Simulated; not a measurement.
# Ag5Ba2LaS5Se, PBE: a self-consistent calculation at fixed positions

Program: an electronic-structure code (development build), plane waves with its own PAW datasets. The cell is a crystal's, with a point defect. It was generated, and needn't be a real material.

## Input

Lengths are in Å, energies in eV and positions fractional. Keys for the starting density, mixing and convergence are left out.

```yaml
crystal:
  lattice:
    - [0.005075, 4.207965, -0.013185]
    - [6.97596, -2.095637, -0.03926]
    - [1.017144, 0.035964, -10.949999]
  atoms:
    - { symbol: Ag, position: [0.012944, 0.036884, 0.723789] }
    - { symbol: Ag, position: [0.96364, 0.947438, 0.269465] }
    - { symbol: Ag, position: [0.014619, 0.053897, 0.03215] }
    - { symbol: Ba, position: [0.32806, 0.487436, 0.307854] }
    - { symbol: Ba, position: [0.756084, 0.48037, 0.679318] }
    - { symbol: La, position: [0.493008, 0.996825, 0.493729] }
    - { symbol: S, position: [0.098177, 0.367021, 0.886361] }
    - { symbol: S, position: [0.838064, 0.640727, 0.101442] }
    - { symbol: S, position: [0.139437, 0.242953, 0.539814] }
    - { symbol: S, position: [0.822151, 0.72678, 0.421287] }
    - { symbol: Ag, position: [0.390282, 0.719558, 0.972565] }
    - { symbol: Ag, position: [0.676526, 0.307646, 0.02208] }
    - { symbol: S, position: [0.395212, 0.813806, 0.767043] }
    - { symbol: Se, position: [0.579603, 0.169928, 0.266857] }
kpoints:
  mp_grid: { grid: [5, 3, 2], shift: [0.0, 0.0, 0.0] }
magnetization:
  spin_polarized: false
scf:
  occupations: { method: fermi_dirac }
  lower_state_search: "off"
hamiltonian:
  pseudopotentials: { kind: paw }
  xc: pbe
basis:
  ecutwfc: 420
```

## Result

- Free energy: -66092.3048 eV per cell, -4720.8789 eV per atom (its zero depends on the PAW datasets)
- Energy extrapolated to zero smearing: -66092.3012 eV per cell
- Valence electrons: 172
- k-points at the start of the run: 16
- Spin: not polarised

Electrons near each atom are the smooth valence density's integral over a sphere (radii in Å: Ag 1.40, Ba 1.40, La 1.40, S 1.32, Se 1.40). The spheres may overlap, only waves up to 11 Å⁻¹ are summed, and the values aren't ionic charges.

| Atom | Electrons |
|---|---|
| Ag 1 | 18.09 |
| Ag 2 | 18.39 |
| Ag 3 | 18.01 |
| Ba 4 | 7.49 |
| Ba 5 | 7.39 |
| La 6 | 8.33 |
| S 7 | 5.44 |
| S 8 | 5.32 |
| S 9 | 5.53 |
| S 10 | 5.66 |
| Ag 11 | 18.14 |
| Ag 12 | 18.23 |
| S 13 | 5.38 |
| Se 14 | 15.26 |

Long-wave Fourier components of the smooth valence density, as its integral over the cell times exp(-iG·r), in electrons:

| h k l | d, Å | Re | Im |
|---|---|---|---|
| 0 0 1 | 10.943 | 29.2 | -14.6 |
| 0 1 0 | 6.944 | 35.4 | -12.7 |
| 0 1 1 | 6.145 | -11.3 | -9.25 |
| 0 1 -1 | 5.617 | -0.16 | 5.57 |
| 0 0 2 | 5.471 | 3.68 | -1.01 |
| 0 1 2 | 4.521 | -29.2 | -2.94 |
| 0 1 -2 | 4.105 | -6.77 | 6.33 |
| 1 0 0 | 4.029 | 12.9 | 10.4 |
| 1 -1 0 | 4.025 | 15.8 | 1.06 |
| 1 0 1 | 3.824 | 12.7 | 9.35 |
| 1 -1 -1 | 3.806 | 6.63 | 6.92 |
| 1 -1 1 | 3.750 | -18.9 | 6.38 |
| 1 0 -1 | 3.739 | -12.9 | -5.67 |
| 0 0 3 | 3.648 | 49.1 | 1.08 |

This state isn't known to be the ground state.
